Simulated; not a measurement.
# PbF3V, a composed functional: a self-consistent calculation at fixed positions

Program: an electronic-structure code (development build), plane waves with its own PAW datasets. The cell is a known structure type with other elements put in, at an estimated volume. It was generated, and needn't be a real material.

## Input

Lengths are in Å, energies in eV and positions fractional. Keys for the starting density, mixing and convergence are left out.

```yaml
crystal:
  lattice:
    - [2.976921, 2.980459, 0.0]
    - [2.976921, -2.980459, 0.0]
    - [0.0, 0.0, -4.178809]
  atoms:
    - { symbol: Pb, position: [0.0, 0.0, 0.0] }
    - { symbol: F, position: [0.482, 0.038, 0.5] }
    - { symbol: F, position: [0.962, 0.518, 0.5] }
    - { symbol: F, position: [0.48, 0.52, 0.0] }
    - { symbol: V, position: [0.469, 0.531, 0.5], spin: 2.0 }
kpoints:
  mp_grid: { grid: [3, 3, 3], shift: [0, 0, 0] }
magnetization:
  spin_polarized: true
scf:
  occupations: { method: fermi_dirac, width: 0.1092 }
hamiltonian:
  pseudopotentials: { kind: paw }
  xc:
    exchange: pbe
    correlation: pbe
    exx: [{ coeff: 0.177, omega: 0.64 }, { coeff: 0.053 }]
basis:
  ecutwfc: 420
```

## Result

The hybrid ran on the mesh above. Its free energy and density were then corrected to a 4×4×4 mesh, by adding the change that a PBE run showed between the two meshes.

- Free energy: -17246.3252 eV per cell, -3449.2650 eV per atom (its zero depends on the PAW datasets)
- Valence electrons: 48
- k-points at the start of the run: 8
- Spin: collinear
- Total spin moment of the cell: about 2.8 μB

Electrons near each atom are the smooth valence density's integral over a sphere (radii in Å: Pb 1.40, F 0.96, V 1.40). The spheres may overlap, only waves up to 11 Å⁻¹ are summed, and the values aren't ionic charges. The spin moments are the program's own, from other spheres that don't overlap.

| Atom | Electrons | Spin moment, μB |
|---|---|---|
| Pb 1 | 11.77 | -0.11 |
| F 2 | 6.73 | 0.02 |
| F 3 | 6.73 | 0.02 |
| F 4 | 6.74 | 0.02 |
| V 5 | 12.16 | 2.22 |

Long-wave Fourier components of the smooth valence density, as its integral over the cell times exp(-iG·r), in electrons:

| h k l | d, Å | Re | Im |
|---|---|---|---|
| 0 1 0 | 4.213 | -6.39 | 1.94 |
| 1 0 0 | 4.213 | -6.39 | -1.94 |
| 0 0 1 | 4.179 | -6.54 | 0.00 |
| 1 -1 0 | 2.981 | 10.1 | 0.75 |
| 1 1 0 | 2.977 | 10.3 | 0.00 |
| 0 1 1 | 2.967 | 10.2 | -0.25 |
| 0 1 -1 | 2.967 | 10.2 | -0.25 |
| 1 0 1 | 2.967 | 10.2 | 0.25 |
| 1 0 -1 | 2.967 | 10.2 | 0.25 |
| 1 -1 1 | 2.426 | 12.9 | 1.79 |
| 1 -1 -1 | 2.426 | 12.9 | 1.79 |
| 1 1 1 | 2.425 | 13.0 | 0.00 |
| 1 1 -1 | 2.425 | 13.0 | 0.00 |
| 0 2 0 | 2.106 | 22.4 | -6.30 |

This state isn't known to be the ground state.
